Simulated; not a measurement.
# ZnLa, HSE06 with spin-orbit coupling: a self-consistent calculation at fixed positions

Program: an electronic-structure code (development build), plane waves with its own PAW datasets. The cell is a known structure type with other elements put in, at an estimated volume. It was generated, and needn't be a real material.

## Input

Lengths are in Å, energies in eV and positions fractional. Keys for the starting density, mixing and convergence are left out.

```yaml
crystal:
  lattice:
    - [0.0, 3.045151, 3.045151]
    - [3.045151, 0.0, 3.045151]
    - [3.045151, 3.045151, 0.0]
  atoms:
    - { symbol: Zn, position: [0.0, 0.0, 0.0] }
    - { symbol: La, position: [0.5, 0.5, 0.5] }
kpoints:
  mp_grid: { grid: [3, 3, 3], shift: [0, 0, 0] }
magnetization:
  noncollinear: true
  spin_orbit: true
scf:
  occupations: { method: fermi_dirac }
hamiltonian:
  pseudopotentials: { kind: paw_fr }
  xc: hse06
basis:
  ecutwfc: 420
```

## Result

The hybrid ran on the mesh above. Its free energy and density were then corrected to a 5×5×5 mesh, by adding the change that a PBE run showed between the two meshes.

- Free energy: -9571.4166 eV per cell, -4785.7083 eV per atom (its zero depends on the PAW datasets)
- Valence electrons: 23
- k-points at the start of the run: 4
- Spin: spinor wavefunctions, with every site's spin moment under 0.01 μB

Electrons near each atom are the smooth valence density's integral over a sphere (radii in Å: Zn 1.40, La 1.40). The spheres may overlap, only waves up to 11 Å⁻¹ are summed, and the values aren't ionic charges.

| Atom | Electrons |
|---|---|
| Zn 1 | 11.22 |
| La 2 | 8.14 |

Long-wave Fourier components of the smooth valence density, as its integral over the cell times exp(-iG·r), in electrons:

| h k l | d, Å | Re | Im |
|---|---|---|---|
| 0 1 0 | 3.516 | 4.14 | 0.00 |
| 1 0 0 | 3.516 | 4.14 | 0.00 |
| 0 0 1 | 3.516 | 4.14 | 0.00 |
| 1 1 1 | 3.516 | 4.14 | 0.00 |
| 0 1 1 | 3.045 | 12.4 | 0.00 |
| 1 0 1 | 3.045 | 12.4 | 0.00 |
| 1 1 0 | 3.045 | 12.4 | 0.00 |
| 1 -1 0 | 2.153 | 8.69 | 0.00 |
| 0 1 -1 | 2.153 | 8.69 | 0.00 |
| 1 0 -1 | 2.153 | 8.69 | 0.00 |
| 1 2 1 | 2.153 | 8.69 | 0.00 |
| 2 1 1 | 2.153 | 8.69 | 0.00 |
| 1 1 2 | 2.153 | 8.69 | 0.00 |
| 1 -1 1 | 1.836 | 4.96 | 0.00 |

This state isn't known to be the ground state.
